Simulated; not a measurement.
# Ce2CsRbTe4, PBE: a self-consistent calculation at fixed positions

Program: an electronic-structure code (development build), plane waves with its own PAW datasets. The cell is a crystal's, with a point defect. It was generated, and needn't be a real material.

## Input

Lengths are in Å, energies in eV and positions fractional. Keys for the starting density, mixing and convergence are left out.

```yaml
crystal:
  lattice:
    - [6.885638, 3.907481, -0.105622]
    - [-2.244627, 3.819864, -0.069167]
    - [2.262121, 1.138389, 8.65352]
  atoms:
    - { symbol: Ce, position: [0.994401, 0.990949, 0.997007] }
    - { symbol: Ce, position: [0.512301, 0.514043, 0.985103] }
    - { symbol: Cs, position: [0.990284, 0.511979, 0.496807] }
    - { symbol: Rb, position: [0.498636, 0.994069, 0.469777] }
    - { symbol: Te, position: [0.225174, 0.488667, 0.803831] }
    - { symbol: Te, position: [0.716583, 0.022455, 0.79448] }
    - { symbol: Te, position: [0.274772, 0.980252, 0.212391] }
    - { symbol: Te, position: [0.755856, 0.500372, 0.210322] }
kpoints:
  mp_grid: { grid: [3, 4, 2], shift: [0.5, 0.0, 0.5] }
magnetization:
  spin_polarized: false
scf:
  occupations: { method: fermi_dirac }
  lower_state_search: "off"
hamiltonian:
  pseudopotentials: { kind: paw }
  xc: pbe
basis:
  ecutwfc: 420
```

## Result

- Free energy: -50019.3168 eV per cell, -6252.4146 eV per atom (its zero depends on the PAW datasets)
- Energy extrapolated to zero smearing: -50018.9928 eV per cell
- Valence electrons: 106
- k-points at the start of the run: 12
- Spin: not polarised

Electrons near each atom are the smooth valence density's integral over a sphere (radii in Å: Ce 1.40, Cs 1.40, Rb 1.40, Te 1.40). The spheres may overlap, only waves up to 11 Å⁻¹ are summed, and the values aren't ionic charges.

| Atom | Electrons |
|---|---|
| Ce 1 | 9.28 |
| Ce 2 | 9.32 |
| Cs 3 | 6.71 |
| Rb 4 | 7.49 |
| Te 5 | 14.24 |
| Te 6 | 14.28 |
| Te 7 | 14.21 |
| Te 8 | 14.24 |

Long-wave Fourier components of the smooth valence density, as its integral over the cell times exp(-iG·r), in electrons:

| h k l | d, Å | Re | Im |
|---|---|---|---|
| 0 0 1 | 8.683 | 21.7 | -1.08 |
| 1 0 0 | 7.629 | -2.85 | 1.50 |
| 1 0 1 | 6.686 | -0.21 | 1.53 |
| 1 0 -1 | 5.095 | 0.23 | -1.26 |
| 0 1 0 | 4.428 | 0.62 | 0.64 |
| 0 0 2 | 4.342 | -16.7 | 6.75 |
| 1 0 2 | 4.300 | 3.14 | -2.17 |
| 0 1 -1 | 3.994 | -5.41 | 1.31 |
| 0 1 1 | 3.897 | 2.10 | -1.22 |
| 2 0 1 | 3.897 | 3.23 | -1.68 |
| 1 -1 0 | 3.840 | -5.55 | -0.83 |
| 1 1 0 | 3.820 | -1.42 | -0.98 |
| 2 0 0 | 3.814 | -20.9 | -3.72 |
| 1 -1 1 | 3.742 | -22.3 | 2.26 |

This state isn't known to be the ground state.
